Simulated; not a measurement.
# B2Ca, PBE: a self-consistent calculation at fixed positions

Program: an electronic-structure code (development build), plane waves with its own PAW datasets. The cell is a known structure type with other elements put in, at an estimated volume. It was generated, and needn't be a real material.

## Input

Lengths are in Å, energies in eV and positions fractional. Keys for the starting density, mixing and convergence are left out.

```yaml
crystal:
  lattice:
    - [1.721626, 2.981939, 0.0]
    - [-1.721626, 2.981939, 0.0]
    - [0.0, 0.0, 3.808651]
  atoms:
    - { symbol: B, position: [0.3333, 0.3334, 0.5] }
    - { symbol: B, position: [0.6666, 0.6667, 0.5] }
    - { symbol: Ca, position: [0.0, 0.0, 0.0] }
kpoints:
  mp_grid: { grid: [6, 6, 5], shift: [0.0, 0.0, 0.5] }
magnetization:
  spin_polarized: false
scf:
  occupations: { method: gaussian, width: 0.055 }
  lower_state_search: "off"
hamiltonian:
  pseudopotentials: { kind: paw }
  xc: pbe
basis:
  ecutwfc: 420
```

## Result

- Free energy: -2128.7481 eV per cell, -709.5827 eV per atom (its zero depends on the PAW datasets)
- Energy extrapolated to zero smearing: -2128.7473 eV per cell
- Valence electrons: 16
- k-points at the start of the run: 39
- Spin: not polarised

Electrons near each atom are the smooth valence density's integral over a sphere (radii in Å: B 1.15, Ca 1.40). The spheres may overlap, only waves up to 11 Å⁻¹ are summed, and the values aren't ionic charges.

| Atom | Electrons |
|---|---|
| B 1 | 2.71 |
| B 2 | 2.71 |
| Ca 3 | 8.67 |

Long-wave Fourier components of the smooth valence density, as its integral over the cell times exp(-iG·r), in electrons:

| h k l | d, Å | Re | Im |
|---|---|---|---|
| 0 0 1 | 3.809 | 2.93 | 0.00 |
| 0 1 0 | 2.982 | 4.27 | 0.00 |
| 1 0 0 | 2.982 | 4.27 | 0.00 |
| 1 1 0 | 2.982 | 4.27 | 0.00 |
| 0 1 1 | 2.348 | 5.26 | 0.00 |
| 0 1 -1 | 2.348 | 5.26 | 0.00 |
| 1 0 1 | 2.348 | 5.26 | 0.00 |
| 1 0 -1 | 2.348 | 5.26 | 0.00 |
| 1 1 1 | 2.348 | 5.26 | 0.00 |
| 1 1 -1 | 2.348 | 5.26 | 0.00 |
| 0 0 2 | 1.904 | 3.97 | 0.00 |
| 1 -1 0 | 1.722 | 3.02 | 0.00 |
| 1 2 0 | 1.722 | 3.02 | 0.00 |
| 2 1 0 | 1.722 | 3.02 | 0.00 |

This state isn't known to be the ground state.
